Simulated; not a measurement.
# Pt2YSi2, PBEsol: a self-consistent calculation at fixed positions

Program: an electronic-structure code (development build), plane waves with its own PAW datasets. The cell is a known structure type with other elements put in, then strained and with its atoms displaced. It was generated, and needn't be a real material.

## Input

Lengths are in Å, energies in eV and positions fractional. Keys for the starting density, mixing and convergence are left out.

```yaml
crystal:
  lattice:
    - [0.044757, 4.1446, 0.03053]
    - [4.034716, 0.044757, -0.036172]
    - [2.084363, 2.057012, -5.031493]
  atoms:
    - { symbol: Pt, position: [0.731736, 0.259524, 0.48797] }
    - { symbol: Pt, position: [0.251684, 0.735423, 0.495227] }
    - { symbol: "Y", position: [0.980843, 0.001791, 0.025164] }
    - { symbol: Si, position: [0.393781, 0.372731, 0.256906] }
    - { symbol: Si, position: [0.671005, 0.672548, 0.700687] }
kpoints:
  mp_grid: { grid: [5, 5, 4], shift: [0.0, 0.0, 0.5] }
magnetization:
  spin_polarized: false
scf:
  occupations: { method: gaussian, width: 0.0727 }
  lower_state_search: "off"
hamiltonian:
  pseudopotentials: { kind: paw }
  xc: pbesol
basis:
  ecutwfc: 420
```

## Result

- Free energy: -29809.6776 eV per cell, -5961.9355 eV per atom (its zero depends on the PAW datasets)
- Energy extrapolated to zero smearing: -29809.6736 eV per cell
- Valence electrons: 55
- k-points at the start of the run: 50
- Spin: not polarised

Electrons near each atom are the smooth valence density's integral over a sphere (radii in Å: Pt 1.40, Y 1.40, Si 1.40). The spheres may overlap, only waves up to 11 Å⁻¹ are summed, and the values aren't ionic charges.

| Atom | Electrons |
|---|---|
| Pt 1 | 17.58 |
| Pt 2 | 17.52 |
| Y 3 | 8.87 |
| Si 4 | 4.15 |
| Si 5 | 4.26 |

Long-wave Fourier components of the smooth valence density, as its integral over the cell times exp(-iG·r), in electrons:

| h k l | d, Å | Re | Im |
|---|---|---|---|
| 0 0 1 | 5.028 | -22.6 | -2.98 |
| 1 0 0 | 3.852 | 2.66 | 1.22 |
| 1 0 1 | 3.811 | 6.54 | 0.16 |
| 0 1 1 | 3.767 | 5.36 | -1.00 |
| 0 1 0 | 3.720 | 2.52 | 0.18 |
| 1 1 1 | 2.923 | -14.1 | -3.32 |
| 1 -1 0 | 2.859 | -13.9 | -0.24 |
| 1 0 -1 | 2.625 | 6.09 | 0.80 |
| 0 1 2 | 2.601 | 4.65 | -1.36 |
| 1 0 2 | 2.587 | 3.36 | -1.11 |
| 0 1 -1 | 2.555 | 7.00 | 0.25 |
| 1 1 2 | 2.529 | 21.7 | 2.34 |
| 1 1 0 | 2.524 | 21.8 | 1.85 |
| 0 0 2 | 2.514 | 20.6 | 0.29 |

This state isn't known to be the ground state.
